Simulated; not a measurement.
# In2V2O8, PBE: a self-consistent calculation at fixed positions

Program: an electronic-structure code (development build), plane waves with its own PAW datasets. The cell is disordered. It was generated, and needn't be a real material.

## Input

Lengths are in Å, energies in eV and positions fractional. Keys for the starting density, mixing and convergence are left out.

```yaml
crystal:
  lattice:
    - [4.659318, 0.72018, -0.135474]
    - [-0.952113, 5.863524, 0.211802]
    - [-0.35821, 0.341697, 6.177276]
  atoms:
    - { symbol: In, position: [0.260244, 0.827828, 0.09744] }
    - { symbol: In, position: [0.664699, 0.553541, 0.431744] }
    - { symbol: V, position: [0.750018, 0.139639, 0.088031] }
    - { symbol: V, position: [0.251372, 0.36449, 0.768964] }
    - { symbol: O, position: [0.452462, 0.98756, 0.707269] }
    - { symbol: O, position: [0.755903, 0.716378, 0.06636] }
    - { symbol: O, position: [0.799712, 0.154396, 0.65814] }
    - { symbol: O, position: [0.158073, 0.516913, 0.377168] }
    - { symbol: O, position: [0.024857, 0.477805, 0.089707] }
    - { symbol: O, position: [0.294356, 0.259528, 0.244063] }
    - { symbol: O, position: [0.599413, 0.691178, 0.781272] }
    - { symbol: O, position: [0.999728, 0.756063, 0.744925] }
kpoints:
  mp_grid: { grid: [4, 3, 3], shift: [0.0, 0.0, 0.5] }
magnetization:
  spin_polarized: false
scf:
  occupations: { method: fermi_dirac }
  lower_state_search: "off"
hamiltonian:
  pseudopotentials: { kind: paw }
  xc: pbe
basis:
  ecutwfc: 420
```

## Result

- Free energy: -21533.0251 eV per cell, -1794.4188 eV per atom (its zero depends on the PAW datasets)
- Energy extrapolated to zero smearing: -21532.7705 eV per cell
- Valence electrons: 100
- k-points at the start of the run: 19
- Spin: not polarised

Electrons near each atom are the smooth valence density's integral over a sphere (radii in Å: In 1.40, V 1.40, O 0.95). The spheres may overlap, only waves up to 11 Å⁻¹ are summed, and the values aren't ionic charges.

| Atom | Electrons |
|---|---|
| In 1 | 11.29 |
| In 2 | 11.21 |
| V 3 | 11.47 |
| V 4 | 11.41 |
| O 5 | 5.26 |
| O 6 | 5.41 |
| O 7 | 5.29 |
| O 8 | 5.44 |
| O 9 | 5.40 |
| O 10 | 5.32 |
| O 11 | 5.31 |
| O 12 | 5.29 |

Long-wave Fourier components of the smooth valence density, as its integral over the cell times exp(-iG·r), in electrons:

| h k l | d, Å | Re | Im |
|---|---|---|---|
| 0 0 1 | 6.148 | 12.3 | 0.86 |
| 0 1 0 | 5.915 | -10.9 | 2.46 |
| 1 0 0 | 4.702 | -1.35 | 0.02 |
| 0 1 1 | 4.490 | 11.8 | 7.02 |
| 0 1 -1 | 4.066 | 11.5 | -1.13 |
| 1 0 -1 | 3.882 | 4.37 | 0.87 |
| 1 -1 0 | 3.683 | -3.12 | 6.11 |
| 1 1 0 | 3.679 | -7.85 | 3.97 |
| 1 0 1 | 3.604 | 6.04 | -5.07 |
| 1 -1 -1 | 3.344 | -5.53 | -3.24 |
| 1 1 1 | 3.159 | -3.34 | -1.27 |
| 1 1 -1 | 3.155 | 4.88 | 9.66 |
| 0 0 2 | 3.074 | -10.0 | -15.1 |
| 1 -1 1 | 3.002 | -14.4 | 10.1 |

This state isn't known to be the ground state.
